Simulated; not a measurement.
# Cl5Ga2, revPBE: a self-consistent calculation at fixed positions

Program: an electronic-structure code (development build), plane waves with its own PAW datasets. The cell is a crystal's, with a point defect. It was generated, and needn't be a real material.

## Input

Lengths are in Å, energies in eV and positions fractional. Keys for the starting density, mixing and convergence are left out.

```yaml
crystal:
  lattice:
    - [-0.009864, 7.047972, -0.023223]
    - [6.099002, -3.532582, 0.014415]
    - [-1.906054, 3.546061, -5.836023]
  atoms:
    - { symbol: Cl, position: [0.744678, 0.006064, 0.99916] }
    - { symbol: Cl, position: [0.267632, 0.002851, 0.990312] }
    - { symbol: Cl, position: [0.690938, 0.821603, 0.438385] }
    - { symbol: Cl, position: [0.178717, 0.54868, 0.186858] }
    - { symbol: Cl, position: [0.811854, 0.443531, 0.803878] }
    - { symbol: Ga, position: [0.339647, 0.90642, 0.226545] }
    - { symbol: Ga, position: [0.662672, 0.085984, 0.768405] }
kpoints:
  mp_grid: { grid: [3, 3, 3], shift: [0.0, 0.5, 0.5] }
magnetization:
  spin_polarized: false
scf:
  occupations: { method: gaussian, width: 0.1639 }
  lower_state_search: "off"
hamiltonian:
  pseudopotentials: { kind: paw }
  xc: revpbe
basis:
  ecutwfc: 420
```

## Result

- Free energy: -12991.4017 eV per cell, -1855.9145 eV per atom (its zero depends on the PAW datasets)
- Energy extrapolated to zero smearing: -12991.3657 eV per cell
- Valence electrons: 61
- k-points at the start of the run: 14
- Spin: not polarised

Electrons near each atom are the smooth valence density's integral over a sphere (radii in Å: Cl 1.28, Ga 1.40). The spheres may overlap, only waves up to 11 Å⁻¹ are summed, and the values aren't ionic charges.

| Atom | Electrons |
|---|---|
| Cl 1 | 6.22 |
| Cl 2 | 6.22 |
| Cl 3 | 6.23 |
| Cl 4 | 6.25 |
| Cl 5 | 6.25 |
| Ga 6 | 12.02 |
| Ga 7 | 12.33 |

Long-wave Fourier components of the smooth valence density, as its integral over the cell times exp(-iG·r), in electrons:

| h k l | d, Å | Re | Im |
|---|---|---|---|
| 0 0 1 | 5.823 | 13.3 | -1.71 |
| 0 1 0 | 5.792 | 22.1 | 5.16 |
| 1 -1 1 | 5.757 | -10.1 | -5.09 |
| 1 0 0 | 5.724 | -10.2 | 5.64 |
| 1 0 1 | 5.037 | -24.5 | -4.66 |
| 1 -1 0 | 5.018 | -24.4 | 4.61 |
| 0 1 -1 | 4.947 | -9.39 | -4.35 |
| 0 1 1 | 3.587 | 20.4 | -3.97 |
| 1 -1 2 | 3.544 | 22.8 | 4.85 |
| 2 -1 1 | 3.524 | 23.7 | 0.27 |
| 1 -2 1 | 3.524 | -6.14 | -0.39 |
| 1 0 -1 | 3.522 | 22.5 | -4.56 |
| 1 1 0 | 3.515 | -5.30 | 0.35 |
| 1 0 2 | 3.053 | -4.68 | 1.20 |

This state isn't known to be the ground state.
